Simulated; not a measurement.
# ZnN2Cl2, r2SCAN: a self-consistent calculation at fixed positions

Program: an electronic-structure code (development build), plane waves with its own PAW datasets. The cell is a known structure type with other elements put in, then strained and with its atoms displaced. It was generated, and needn't be a real material.

## Input

Lengths are in Å, energies in eV and positions fractional. Keys for the starting density, mixing and convergence are left out.

```yaml
crystal:
  lattice:
    - [3.895202, 4.059446, -0.000656]
    - [3.919829, -4.083744, 0.066359]
    - [-0.031809, 0.032011, -3.941044]
  atoms:
    - { symbol: Zn, position: [0.98944, 0.00916, 0.996251] }
    - { symbol: "N", position: [0.21712, 0.792511, 0.941859] }
    - { symbol: "N", position: [0.694614, 0.268576, 0.990602] }
    - { symbol: Cl, position: [0.250073, 0.219123, 0.409644] }
    - { symbol: Cl, position: [0.766246, 0.819696, 0.551587] }
kpoints:
  mp_grid: { grid: [3, 3, 5], shift: [0.0, 0.5, 0.0] }
magnetization:
  spin_polarized: false
scf:
  occupations: { method: fermi_dirac }
  lower_state_search: "off"
hamiltonian:
  pseudopotentials: { kind: paw }
  xc: r2scan
basis:
  ecutwfc: 500
```

## Result

- Free energy: -6251.0815 eV per cell, -1250.2163 eV per atom (its zero depends on the PAW datasets)
- Energy extrapolated to zero smearing: -6250.8612 eV per cell
- Valence electrons: 36
- k-points at the start of the run: 23
- Spin: not polarised

Electrons near each atom are the smooth valence density's integral over a sphere (radii in Å: Zn 1.40, N 1.02, Cl 1.28). The spheres may overlap, only waves up to 11 Å⁻¹ are summed, and the values aren't ionic charges.

| Atom | Electrons |
|---|---|
| Zn 1 | 11.52 |
| N 2 | 4.26 |
| N 3 | 4.08 |
| Cl 4 | 6.02 |
| Cl 5 | 6.06 |

Long-wave Fourier components of the smooth valence density, as its integral over the cell times exp(-iG·r), in electrons:

| h k l | d, Å | Re | Im |
|---|---|---|---|
| 0 1 0 | 5.655 | 14.6 | -1.12 |
| 1 0 0 | 5.621 | 10.4 | 0.43 |
| 1 -1 0 | 4.071 | 11.7 | -1.68 |
| 0 0 1 | 3.940 | 8.48 | 0.83 |
| 1 1 0 | 3.907 | 8.47 | 2.22 |
| 0 1 -1 | 3.268 | 11.1 | -1.54 |
| 1 0 -1 | 3.227 | 10.0 | -0.19 |
| 1 0 1 | 3.226 | 5.43 | 0.61 |
| 0 1 1 | 3.198 | 2.78 | -0.24 |
| 1 -1 1 | 2.855 | -2.67 | -3.75 |
| 0 2 0 | 2.827 | -2.23 | 2.50 |
| 2 0 0 | 2.811 | -3.11 | -1.37 |
| 1 -1 -1 | 2.809 | -2.35 | -0.47 |
| 1 1 -1 | 2.797 | 19.6 | -2.62 |

This state isn't known to be the ground state.
